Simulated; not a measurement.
# Si2Pt2Th, r2SCAN: a self-consistent calculation at fixed positions

Program: an electronic-structure code (development build), plane waves with its own PAW datasets. The cell is disordered. It was generated, and needn't be a real material.

## Input

Lengths are in Å, energies in eV and positions fractional. Keys for the starting density, mixing and convergence are left out.

```yaml
crystal:
  lattice:
    - [4.223874, -0.581079, 0.442251]
    - [-0.424107, 4.868332, 0.131484]
    - [-0.503916, 0.106791, 4.727322]
  atoms:
    - { symbol: Si, position: [0.185631, 0.913289, 0.584812] }
    - { symbol: Si, position: [0.675688, 0.863332, 0.727478] }
    - { symbol: Pt, position: [0.456496, 0.410019, 0.528852] }
    - { symbol: Pt, position: [0.584438, 0.917976, 0.221517] }
    - { symbol: Th, position: [0.980789, 0.500137, 0.076708] }
kpoints:
  mp_grid: { grid: [4, 4, 4], shift: [0.5, 0.0, 0.0] }
magnetization:
  spin_polarized: false
scf:
  occupations: { method: fermi_dirac }
  lower_state_search: "off"
hamiltonian:
  pseudopotentials: { kind: paw }
  xc: r2scan
basis:
  ecutwfc: 500
```

## Result

- Free energy: -39599.1779 eV per cell, -7919.8356 eV per atom (its zero depends on the PAW datasets)
- Energy extrapolated to zero smearing: -39599.1426 eV per cell
- Valence electrons: 56
- k-points at the start of the run: 32
- Spin: not polarised

Electrons near each atom are the smooth valence density's integral over a sphere (radii in Å: Si 1.40, Pt 1.40, Th 1.40). The spheres may overlap, only waves up to 11 Å⁻¹ are summed, and the values aren't ionic charges.

| Atom | Electrons |
|---|---|
| Si 1 | 3.83 |
| Si 2 | 4.02 |
| Pt 3 | 17.16 |
| Pt 4 | 17.30 |
| Th 5 | 8.53 |

Long-wave Fourier components of the smooth valence density, as its integral over the cell times exp(-iG·r), in electrons:

| h k l | d, Å | Re | Im |
|---|---|---|---|
| 0 1 0 | 4.763 | -3.27 | 2.53 |
| 0 0 1 | 4.747 | -7.70 | -11.5 |
| 1 0 0 | 4.184 | -18.9 | 3.96 |
| 1 -1 0 | 3.550 | 1.10 | 6.38 |
| 0 1 1 | 3.466 | 12.1 | -1.64 |
| 0 1 -1 | 3.268 | 1.19 | 14.9 |
| 1 0 1 | 3.151 | 18.3 | 10.8 |
| 1 0 -1 | 3.126 | 6.24 | -0.18 |
| 1 -1 -1 | 2.895 | -22.9 | -4.05 |
| 1 1 0 | 2.850 | -6.90 | 7.18 |
| 1 -1 1 | 2.794 | -4.55 | 13.1 |
| 1 1 1 | 2.489 | -11.0 | 4.10 |
| 1 1 -1 | 2.401 | -8.05 | -16.2 |
| 0 2 0 | 2.381 | 10.0 | 15.4 |

This state isn't known to be the ground state.
